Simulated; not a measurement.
# Ga2CaAl2, PBE with spin-orbit coupling: a self-consistent calculation at fixed positions

Program: an electronic-structure code (development build), plane waves with its own PAW datasets. The cell matches entry 8104451 of the Crystallography Open Database, at 1.028 times its volume per atom.

## Input

Lengths are in Å, energies in eV and positions fractional. Keys for the starting density, mixing and convergence are left out.

```yaml
crystal:
  lattice:
    - [0.0, 4.317656, 0.0]
    - [4.317656, 0.0, 0.0]
    - [2.158828, 2.158828, -5.558553]
  atoms:
    - { symbol: Ga, position: [0.38767, 0.38767, 0.22466] }
    - { symbol: Ga, position: [0.61233, 0.61233, 0.77534] }
    - { symbol: Ca, position: [0.0, 0.0, 0.0] }
    - { symbol: Al, position: [0.75, 0.25, 0.5] }
    - { symbol: Al, position: [0.25, 0.75, 0.5] }
kpoints:
  mp_grid: { grid: [5, 5, 3], shift: [0.5, 0.5, 0.5] }
magnetization:
  noncollinear: true
  spin_orbit: true
scf:
  occupations: { method: fermi_dirac, width: 0.0275 }
hamiltonian:
  pseudopotentials: { kind: paw_fr }
  xc: pbe
basis:
  ecutwfc: 420
```

## Result

- Free energy: -10459.7044 eV per cell, -2091.9409 eV per atom (its zero depends on the PAW datasets)
- Energy extrapolated to zero smearing: -10459.7006 eV per cell
- Valence electrons: 42
- k-points at the start of the run: 24
- Spin: spinor wavefunctions, with every site's spin moment under 0.01 μB

Electrons near each atom are the smooth valence density's integral over a sphere (radii in Å: Ga 1.40, Ca 1.40, Al 1.40). The spheres may overlap, only waves up to 11 Å⁻¹ are summed, and the values aren't ionic charges.

| Atom | Electrons |
|---|---|
| Ga 1 | 12.22 |
| Ga 2 | 12.22 |
| Ca 3 | 8.40 |
| Al 4 | 2.03 |
| Al 5 | 2.03 |

Long-wave Fourier components of the smooth valence density, as its integral over the cell times exp(-iG·r), in electrons:

| h k l | d, Å | Re | Im |
|---|---|---|---|
| 0 0 1 | 5.559 | 7.95 | 0.00 |
| 0 1 0 | 4.025 | -9.05 | 0.00 |
| 0 1 1 | 4.025 | -9.07 | 0.00 |
| 1 0 0 | 4.025 | -9.05 | 0.00 |
| 1 0 1 | 4.025 | -9.07 | 0.00 |
| 1 1 1 | 3.053 | 22.9 | 0.00 |
| 1 -1 0 | 3.053 | 22.9 | 0.00 |
| 0 1 2 | 2.812 | 14.5 | 0.00 |
| 0 1 -1 | 2.812 | 14.5 | 0.00 |
| 1 0 2 | 2.812 | 14.5 | 0.00 |
| 1 0 -1 | 2.812 | 14.5 | 0.00 |
| 0 0 2 | 2.779 | -10.8 | 0.00 |
| 1 1 0 | 2.676 | 8.19 | 0.00 |
| 1 1 2 | 2.676 | 8.21 | 0.00 |

This state isn't known to be the ground state.
